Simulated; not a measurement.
# AgTl2Cl6, a composed functional: a self-consistent calculation at fixed positions

Program: an electronic-structure code (development build), plane waves with its own PAW datasets. The cell is a crystal's, with a point defect. It was generated, and needn't be a real material.

## Input

Lengths are in Å, energies in eV and positions fractional. Keys for the starting density, mixing and convergence are left out.

```yaml
crystal:
  lattice:
    - [-0.029875, 5.073893, 4.911314]
    - [4.870913, -0.105124, 4.986563]
    - [4.869528, 5.147758, -0.10374]
  atoms:
    - { symbol: Ag, position: [0.985819, 0.015366, 0.00586] }
    - { symbol: Tl, position: [0.257072, 0.24816, 0.254756] }
    - { symbol: Tl, position: [0.756357, 0.747423, 0.739663] }
    - { symbol: Cl, position: [0.759768, 0.232783, 0.231477] }
    - { symbol: Cl, position: [0.22804, 0.773229, 0.248934] }
    - { symbol: Cl, position: [0.24735, 0.761021, 0.759998] }
    - { symbol: Cl, position: [0.764942, 0.232547, 0.768721] }
    - { symbol: Cl, position: [0.224965, 0.239812, 0.774357] }
    - { symbol: Cl, position: [0.766487, 0.758353, 0.231521] }
kpoints:
  mp_grid: { grid: [3, 3, 3], shift: [0.0, 0.0, 0.0] }
magnetization:
  spin_polarized: false
scf:
  occupations: { method: fermi_dirac, width: 0.0132 }
  lower_state_search: "off"
hamiltonian:
  pseudopotentials: { kind: paw }
  xc: { exchange: r2scan, correlation: pbe }
basis:
  ecutwfc: 500
```

## Result

- Free energy: -37024.2907 eV per cell, -4113.8101 eV per atom (its zero depends on the PAW datasets)
- Energy extrapolated to zero smearing: -37024.2894 eV per cell
- Valence electrons: 87
- k-points at the start of the run: 14
- Spin: not polarised

Electrons near each atom are the smooth valence density's integral over a sphere (radii in Å: Ag 1.40, Tl 1.40, Cl 1.28). The spheres may overlap, only waves up to 11 Å⁻¹ are summed, and the values aren't ionic charges.

| Atom | Electrons |
|---|---|
| Ag 1 | 18.35 |
| Tl 2 | 11.07 |
| Tl 3 | 11.08 |
| Cl 4 | 6.29 |
| Cl 5 | 6.15 |
| Cl 6 | 6.15 |
| Cl 7 | 6.19 |
| Cl 8 | 6.20 |
| Cl 9 | 6.18 |

Long-wave Fourier components of the smooth valence density, as its integral over the cell times exp(-iG·r), in electrons:

| h k l | d, Å | Re | Im |
|---|---|---|---|
| 0 1 0 | 5.854 | 19.8 | -1.53 |
| 0 0 1 | 5.853 | 19.0 | -0.66 |
| 1 0 0 | 5.745 | 19.8 | 1.49 |
| 1 1 1 | 5.698 | 20.4 | -0.69 |
| 1 0 1 | 5.161 | 7.12 | 1.85 |
| 1 1 0 | 4.998 | 7.14 | 0.10 |
| 0 1 1 | 4.885 | 6.95 | -4.16 |
| 0 1 -1 | 3.655 | 21.8 | -1.50 |
| 1 -1 0 | 3.559 | 21.3 | 1.87 |
| 1 1 2 | 3.537 | 21.4 | -0.57 |
| 2 1 1 | 3.529 | 21.3 | -0.31 |
| 1 0 -1 | 3.504 | 21.3 | 1.48 |
| 1 2 1 | 3.483 | 21.1 | -2.99 |
| 1 -1 1 | 3.121 | 10.5 | 1.96 |

This state isn't known to be the ground state.
